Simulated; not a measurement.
# IrLuBa2O6, r2SCAN: a self-consistent calculation at fixed positions

Program: an electronic-structure code (development build), plane waves with its own PAW datasets. The cell is a known structure type with other elements put in, at an estimated volume. It was generated, and needn't be a real material.

## Input

Lengths are in Å, energies in eV and positions fractional. Keys for the starting density, mixing and convergence are left out.

```yaml
crystal:
  lattice:
    - [0.0, 4.12404588, 4.12404588]
    - [4.12404588, 0.0, 4.12404588]
    - [4.12404588, 4.12404588, 0.0]
  atoms:
    - { symbol: Ir, position: [0.0, 0.0, 0.0], spin: -0.43 }
    - { symbol: Lu, position: [0.5, 0.5, 0.5], spin: 0.6 }
    - { symbol: Ba, position: [0.25, 0.25, 0.25], spin: 0.6 }
    - { symbol: Ba, position: [0.75, 0.75, 0.75], spin: 0.6 }
    - { symbol: O, position: [0.766728361, 0.233271639, 0.233271639], spin: 0.6 }
    - { symbol: O, position: [0.233271639, 0.766728361, 0.766728361], spin: 0.6 }
    - { symbol: O, position: [0.233271639, 0.766728361, 0.233271639], spin: 0.6 }
    - { symbol: O, position: [0.766728361, 0.233271639, 0.766728361], spin: 0.6 }
    - { symbol: O, position: [0.233271639, 0.233271639, 0.766728361], spin: 0.6 }
    - { symbol: O, position: [0.766728361, 0.766728361, 0.233271639], spin: 0.6 }
kpoints:
  mp_grid: { grid: [4, 4, 4], shift: [0.0, 0.0, 0.0] }
magnetization:
  spin_polarized: true
scf:
  occupations: { method: fermi_dirac, width: 0.0311 }
hamiltonian:
  pseudopotentials: { kind: paw }
  xc: r2scan
basis:
  ecutwfc: 500
```

## Result

- Free energy: -42043.4353 eV per cell, -4204.3435 eV per atom (its zero depends on the PAW datasets)
- Valence electrons: 98
- Spin: collinear
- Total spin moment of the cell: about -2.0 μB

Electrons near each atom are the smooth valence density's integral over a sphere (radii in Å: Ir 1.40, Lu 1.40, Ba 1.40, O 0.95). The spheres may overlap, only waves up to 11 Å⁻¹ are summed, and the values aren't ionic charges. The spin moments are the program's own, from other spheres that don't overlap.

| Atom | Electrons | Spin moment, μB |
|---|---|---|
| Ir 1 | 16.99 | -0.82 |
| Lu 2 | 23.20 | 0.00 |
| Ba 3 | 7.38 | -0.01 |
| Ba 4 | 7.38 | -0.01 |
| O 5 | 5.77 | -0.12 |
| O 6 | 5.77 | -0.12 |
| O 7 | 5.77 | -0.12 |
| O 8 | 5.77 | -0.12 |
| O 9 | 5.77 | -0.12 |
| O 10 | 5.77 | -0.12 |

Long-wave Fourier components of the smooth valence density, as its integral over the cell times exp(-iG·r), in electrons:

| h k l | d, Å | Re | Im |
|---|---|---|---|
| 0 0 1 | 4.762 | -4.30 | 0.00 |
| 0 1 0 | 4.762 | -4.30 | 0.00 |
| 1 0 0 | 4.762 | -4.30 | 0.00 |
| 1 1 1 | 4.762 | -4.30 | 0.00 |
| 0 1 1 | 4.124 | 32.2 | 0.00 |
| 1 0 1 | 4.124 | 32.2 | 0.00 |
| 1 1 0 | 4.124 | 32.2 | 0.00 |
| 0 1 -1 | 2.916 | 24.3 | 0.00 |
| 1 0 -1 | 2.916 | 24.3 | 0.00 |
| 1 1 2 | 2.916 | 24.3 | 0.00 |
| 1 2 1 | 2.916 | 24.3 | 0.00 |
| 1 -1 0 | 2.916 | 24.3 | 0.00 |
| 2 1 1 | 2.916 | 24.3 | 0.00 |
| 0 1 2 | 2.487 | -8.12 | 0.00 |

This state isn't known to be the ground state.
